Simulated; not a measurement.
# CsHgN3O6, r2SCAN with spin-orbit coupling: a self-consistent calculation at fixed positions

Program: an electronic-structure code (development build), plane waves with its own PAW datasets. The cell is a known structure type with other elements put in, then strained and with its atoms displaced. It was generated, and needn't be a real material.

## Input

Lengths are in Å, energies in eV and positions fractional. Keys for the starting density, mixing and convergence are left out.

```yaml
crystal:
  lattice:
    - [5.130127, 0.035419, -0.016804]
    - [0.035419, 5.805739, -0.214015]
    - [-0.016804, -0.214015, 5.624121]
  atoms:
    - { symbol: Cs, position: [0.005642, 0.00691, 0.997352] }
    - { symbol: Hg, position: [0.500008, 0.497046, 0.496381] }
    - { symbol: "N", position: [0.005758, 0.498097, 0.497683] }
    - { symbol: "N", position: [0.509126, 0.0044, 0.505479] }
    - { symbol: "N", position: [0.500271, 0.498032, 0.004145] }
    - { symbol: O, position: [0.999899, 0.246913, 0.500624] }
    - { symbol: O, position: [0.995064, 0.760847, 0.503908] }
    - { symbol: O, position: [0.49891, 0.000219, 0.245532] }
    - { symbol: O, position: [0.49468, 0.005588, 0.763421] }
    - { symbol: O, position: [0.242636, 0.500637, 0.99901] }
    - { symbol: O, position: [0.75966, 0.500477, 0.993689] }
kpoints:
  mp_grid: { grid: [4, 3, 3], shift: [0.0, 0.0, 0.0] }
magnetization:
  noncollinear: true
  spin_orbit: true
scf:
  occupations: { method: fermi_dirac }
hamiltonian:
  pseudopotentials: { kind: paw_fr }
  xc: r2scan
basis:
  ecutwfc: 500
```

## Result

- Free energy: -24016.2309 eV per cell, -2183.2937 eV per atom (its zero depends on the PAW datasets)
- Energy extrapolated to zero smearing: -24016.0022 eV per cell
- Valence electrons: 80
- k-points at the start of the run: 19
- Spin: spinor wavefunctions, with every site's spin moment under 0.01 μB

Electrons near each atom are the smooth valence density's integral over a sphere (radii in Å: Cs 1.40, Hg 1.40, N 1.02, O 0.95). The spheres may overlap, only waves up to 11 Å⁻¹ are summed, and the values aren't ionic charges.

| Atom | Electrons |
|---|---|
| Cs 1 | 6.71 |
| Hg 2 | 18.46 |
| N 3 | 4.77 |
| N 4 | 4.81 |
| N 5 | 5.39 |
| O 6 | 5.50 |
| O 7 | 5.43 |
| O 8 | 5.50 |
| O 9 | 5.51 |
| O 10 | 5.67 |
| O 11 | 5.65 |

Long-wave Fourier components of the smooth valence density, as its integral over the cell times exp(-iG·r), in electrons:

| h k l | d, Å | Re | Im |
|---|---|---|---|
| 0 1 0 | 5.793 | -14.6 | -0.99 |
| 0 0 1 | 5.612 | -14.8 | 0.05 |
| 1 0 0 | 5.130 | -14.3 | -0.14 |
| 0 1 -1 | 4.191 | 6.63 | -0.32 |
| 0 1 1 | 3.888 | 6.21 | 0.69 |
| 1 1 0 | 3.865 | 5.52 | 0.43 |
| 1 -1 0 | 3.817 | 5.73 | -0.33 |
| 1 0 -1 | 3.797 | 5.71 | -0.94 |
| 1 0 1 | 3.776 | 5.58 | 0.08 |
| 1 1 -1 | 3.267 | -1.32 | -0.51 |
| 1 -1 1 | 3.224 | -1.09 | -0.51 |
| 1 1 1 | 3.106 | -1.43 | -1.26 |
| 1 -1 -1 | 3.092 | -2.21 | 0.24 |
| 0 2 0 | 2.897 | 32.0 | 0.23 |

A later search on this cell and these settings reached a state 114 meV per atom lower, so the state above isn't the ground state.
